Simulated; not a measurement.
# Cl8Tl2PdHg2, PBE: a self-consistent calculation at fixed positions

Program: an electronic-structure code (development build), plane waves with its own PAW datasets. The cell is strained, with displaced atoms. It was generated, and needn't be a real material.

## Input

Lengths are in Å, energies in eV and positions fractional. Keys for the starting density, mixing and convergence are left out.

```yaml
crystal:
  lattice:
    - [5.565692, 3.296957, -0.083473]
    - [5.583639, -3.327254, -0.063435]
    - [3.286147, 0.018802, -8.916305]
  atoms:
    - { symbol: Cl, position: [0.919565, 0.926097, 0.68197] }
    - { symbol: Cl, position: [0.113372, 0.08431, 0.30154] }
    - { symbol: Tl, position: [0.360191, 0.426005, 0.796447] }
    - { symbol: Tl, position: [0.556111, 0.603322, 0.184529] }
    - { symbol: Pd, position: [0.9644, 0.994799, 0.027687] }
    - { symbol: Cl, position: [0.299159, 0.374976, 0.491148] }
    - { symbol: Cl, position: [0.648485, 0.668177, 0.468034] }
    - { symbol: Hg, position: [0.142694, 0.103417, 0.588507] }
    - { symbol: Hg, position: [0.872725, 0.862116, 0.405589] }
    - { symbol: Cl, position: [0.856183, 0.380517, 0.87187] }
    - { symbol: Cl, position: [0.593553, 0.07417, 0.132284] }
    - { symbol: Cl, position: [0.113728, 0.602993, 0.135653] }
    - { symbol: Cl, position: [0.347752, 0.884747, 0.881221] }
kpoints:
  mp_grid: { grid: [3, 3, 2], shift: [0.5, 0.0, 0.5] }
magnetization:
  spin_polarized: false
scf:
  occupations: { method: fermi_dirac, width: 0.0263 }
  lower_state_search: "off"
hamiltonian:
  pseudopotentials: { kind: paw }
  xc: pbe
basis:
  ecutwfc: 420
```

## Result

- Free energy: -66131.6045 eV per cell, -5087.0465 eV per atom (its zero depends on the PAW datasets)
- Energy extrapolated to zero smearing: -66131.6045 eV per cell
- Valence electrons: 140
- k-points at the start of the run: 9
- Spin: not polarised

Electrons near each atom are the smooth valence density's integral over a sphere (radii in Å: Cl 1.28, Tl 1.40, Pd 1.40, Hg 1.40). The spheres may overlap, only waves up to 11 Å⁻¹ are summed, and the values aren't ionic charges.

| Atom | Electrons |
|---|---|
| Cl 1 | 6.45 |
| Cl 2 | 6.20 |
| Tl 3 | 11.11 |
| Tl 4 | 11.14 |
| Pd 5 | 17.55 |
| Cl 6 | 6.28 |
| Cl 7 | 6.33 |
| Hg 8 | 18.86 |
| Hg 9 | 18.64 |
| Cl 10 | 6.20 |
| Cl 11 | 6.34 |
| Cl 12 | 6.26 |
| Cl 13 | 6.24 |

Long-wave Fourier components of the smooth valence density, as its integral over the cell times exp(-iG·r), in electrons:

| h k l | d, Å | Re | Im |
|---|---|---|---|
| 0 0 1 | 8.872 | -6.06 | -5.56 |
| 0 1 0 | 5.607 | 26.4 | 6.19 |
| 1 0 0 | 5.570 | 25.3 | -4.61 |
| 1 1 1 | 5.415 | 26.8 | 3.58 |
| 1 1 0 | 5.205 | 18.7 | 3.45 |
| 1 0 1 | 5.201 | 10.8 | 4.70 |
| 0 1 1 | 5.201 | 11.9 | -3.33 |
| 0 0 2 | 4.436 | 13.6 | -4.27 |
| 0 1 -1 | 4.383 | -24.8 | 1.85 |
| 1 0 -1 | 4.348 | -25.4 | 3.21 |
| 1 1 2 | 4.199 | -10.5 | -6.42 |
| 1 1 -1 | 3.919 | 10.7 | 1.41 |
| 1 0 2 | 3.860 | 9.66 | 2.97 |
| 0 1 2 | 3.848 | 12.2 | -6.28 |

This state isn't known to be the ground state.
